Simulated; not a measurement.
# BiAgCs2Br6, PBE: a self-consistent calculation at fixed positions

Program: an electronic-structure code (development build), plane waves with its own PAW datasets. The cell is a slab in vacuum. It was generated, and needn't be a real material.

## Input

Lengths are in Å, energies in eV and positions fractional. Keys for the starting density, mixing and convergence are left out.

```yaml
crystal:
  lattice:
    - [7.696238, 0.0, 0.0]
    - [3.837861, -6.728228, 0.0]
    - [0.0, 0.0, 22.15024318]
  atoms:
    - { symbol: Bi, position: [0.294908, 0.202434, 0.61625704] }
    - { symbol: Ag, position: [0.646366, 0.590383, 0.45840702] }
    - { symbol: Cs, position: [0.303936, 0.2847, 0.3896694] }
    - { symbol: Cs, position: [0.936283, 0.921473, 0.53372692] }
    - { symbol: Br, position: [0.781923, 0.270607, 0.39323644] }
    - { symbol: Br, position: [0.920102, 0.402932, 0.53970994] }
    - { symbol: Br, position: [0.464944, 0.91932, 0.5439894] }
    - { symbol: Br, position: [0.287675, 0.796699, 0.38946615] }
    - { symbol: Br, position: [0.425128, 0.434591, 0.53767602] }
    - { symbol: Br, position: [0.785443, 0.792637, 0.38374297] }
kpoints:
  mp_grid: { grid: [3, 3, 1], shift: [0.5, 0.0, 0.0] }
magnetization:
  spin_polarized: false
scf:
  occupations: { method: fermi_dirac, width: 0.0855 }
  lower_state_search: "off"
hamiltonian:
  pseudopotentials: { kind: paw }
  xc: pbe
efield:
  axis: 3
  dipole_correction: true
basis:
  ecutwfc: 420
```

## Result

- Free energy: -48035.2634 eV per cell, -4803.5263 eV per atom (its zero depends on the PAW datasets)
- Energy extrapolated to zero smearing: -48035.1842 eV per cell
- Valence electrons: 94
- k-points at the start of the run: 5
- Spin: not polarised

Electrons near each atom are the smooth valence density's integral over a sphere (radii in Å: Bi 1.40, Ag 1.40, Cs 1.40, Br 1.40). The spheres may overlap, only waves up to 11 Å⁻¹ are summed, and the values aren't ionic charges.

| Atom | Electrons |
|---|---|
| Bi 1 | 12.71 |
| Ag 2 | 17.91 |
| Cs 3 | 6.67 |
| Cs 4 | 6.67 |
| Br 5 | 6.01 |
| Br 6 | 6.03 |
| Br 7 | 6.11 |
| Br 8 | 5.96 |
| Br 9 | 5.98 |
| Br 10 | 5.97 |

Long-wave Fourier components of the smooth valence density, as its integral over the cell times exp(-iG·r), in electrons:

| h k l | d, Å | Re | Im |
|---|---|---|---|
| 0 0 1 | 22.150 | -80.4 | -7.06 |
| 0 0 2 | 11.075 | 47.0 | 9.85 |
| 0 0 3 | 7.383 | -11.1 | -7.05 |
| 0 1 0 | 6.728 | -8.90 | -3.68 |
| 1 0 0 | 6.685 | -14.7 | 2.53 |
| 1 1 0 | 6.676 | -10.4 | -15.2 |
| 0 1 1 | 6.438 | 19.7 | 6.45 |
| 0 1 -1 | 6.438 | -0.38 | -4.75 |
| 1 0 1 | 6.400 | 23.9 | -4.36 |
| 1 0 -1 | 6.400 | 1.99 | -5.98 |
| 1 1 1 | 6.392 | 3.81 | 6.41 |
| 1 1 -1 | 6.392 | 9.93 | 23.3 |
| 0 1 2 | 5.750 | -26.3 | -3.95 |
| 0 1 -2 | 5.750 | 4.02 | 15.6 |

This state isn't known to be the ground state.
